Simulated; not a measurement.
# Na4Rh2P4, PBE: a self-consistent calculation at fixed positions

Program: an electronic-structure code (development build), plane waves with its own PAW datasets. The cell is a known structure type with other elements put in, then strained and with its atoms displaced. It was generated, and needn't be a real material.

## Input

Lengths are in Å, energies in eV and positions fractional. Keys for the starting density, mixing and convergence are left out.

```yaml
crystal:
  lattice:
    - [5.838259, 0.008455, 0.030092]
    - [2.910156, -6.20378, 0.044408]
    - [-0.026414, 0.024285, -5.083258]
  atoms:
    - { symbol: Na, position: [0.812931, 0.41198, 0.750289] }
    - { symbol: Na, position: [0.213523, 0.531621, 0.228834] }
    - { symbol: Na, position: [0.397464, 0.174175, 0.788696] }
    - { symbol: Na, position: [0.567337, 0.828495, 0.239811] }
    - { symbol: Rh, position: [0.984818, 0.999675, 0.046146] }
    - { symbol: Rh, position: [0.002762, 0.994489, 0.4884] }
    - { symbol: P, position: [0.260133, 0.816602, 0.757232] }
    - { symbol: P, position: [0.722493, 0.202459, 0.263815] }
    - { symbol: P, position: [0.079136, 0.200322, 0.263398] }
    - { symbol: P, position: [0.888148, 0.788132, 0.794049] }
kpoints:
  mp_grid: { grid: [4, 3, 4], shift: [0.0, 0.5, 0.0] }
magnetization:
  spin_polarized: false
scf:
  occupations: { method: fermi_dirac }
  lower_state_search: "off"
hamiltonian:
  pseudopotentials: { kind: paw }
  xc: pbe
basis:
  ecutwfc: 420
```

## Result

- Free energy: -21770.4766 eV per cell, -2177.0477 eV per atom (its zero depends on the PAW datasets)
- Energy extrapolated to zero smearing: -21770.4246 eV per cell
- Valence electrons: 90
- k-points at the start of the run: 26
- Spin: not polarised

Electrons near each atom are the smooth valence density's integral over a sphere (radii in Å: Na 1.40, Rh 1.40, P 1.39). The spheres may overlap, only waves up to 11 Å⁻¹ are summed, and the values aren't ionic charges.

| Atom | Electrons |
|---|---|
| Na 1 | 8.35 |
| Na 2 | 8.35 |
| Na 3 | 8.28 |
| Na 4 | 8.29 |
| Rh 5 | 17.95 |
| Rh 6 | 17.77 |
| P 7 | 5.54 |
| P 8 | 6.43 |
| P 9 | 6.15 |
| P 10 | 4.97 |

Long-wave Fourier components of the smooth valence density, as its integral over the cell times exp(-iG·r), in electrons:

| h k l | d, Å | Re | Im |
|---|---|---|---|
| 0 1 0 | 6.208 | 27.9 | -2.26 |
| 1 0 0 | 5.289 | 25.4 | -0.18 |
| 1 1 0 | 5.277 | 20.7 | 0.02 |
| 0 0 1 | 5.083 | 3.39 | -5.51 |
| 0 1 -1 | 3.951 | -7.75 | 3.77 |
| 0 1 1 | 3.914 | 7.16 | -3.84 |
| 1 1 -1 | 3.686 | -7.76 | 7.43 |
| 1 0 -1 | 3.675 | 2.22 | 2.27 |
| 1 0 1 | 3.655 | -5.71 | -2.59 |
| 1 1 1 | 3.637 | 2.05 | -1.32 |
| 1 -1 0 | 3.381 | 14.6 | 2.65 |
| 1 2 0 | 3.372 | 17.4 | -0.83 |
| 0 2 0 | 3.104 | 17.5 | 4.38 |
| 2 1 0 | 2.919 | 41.6 | 4.10 |

This state isn't known to be the ground state.
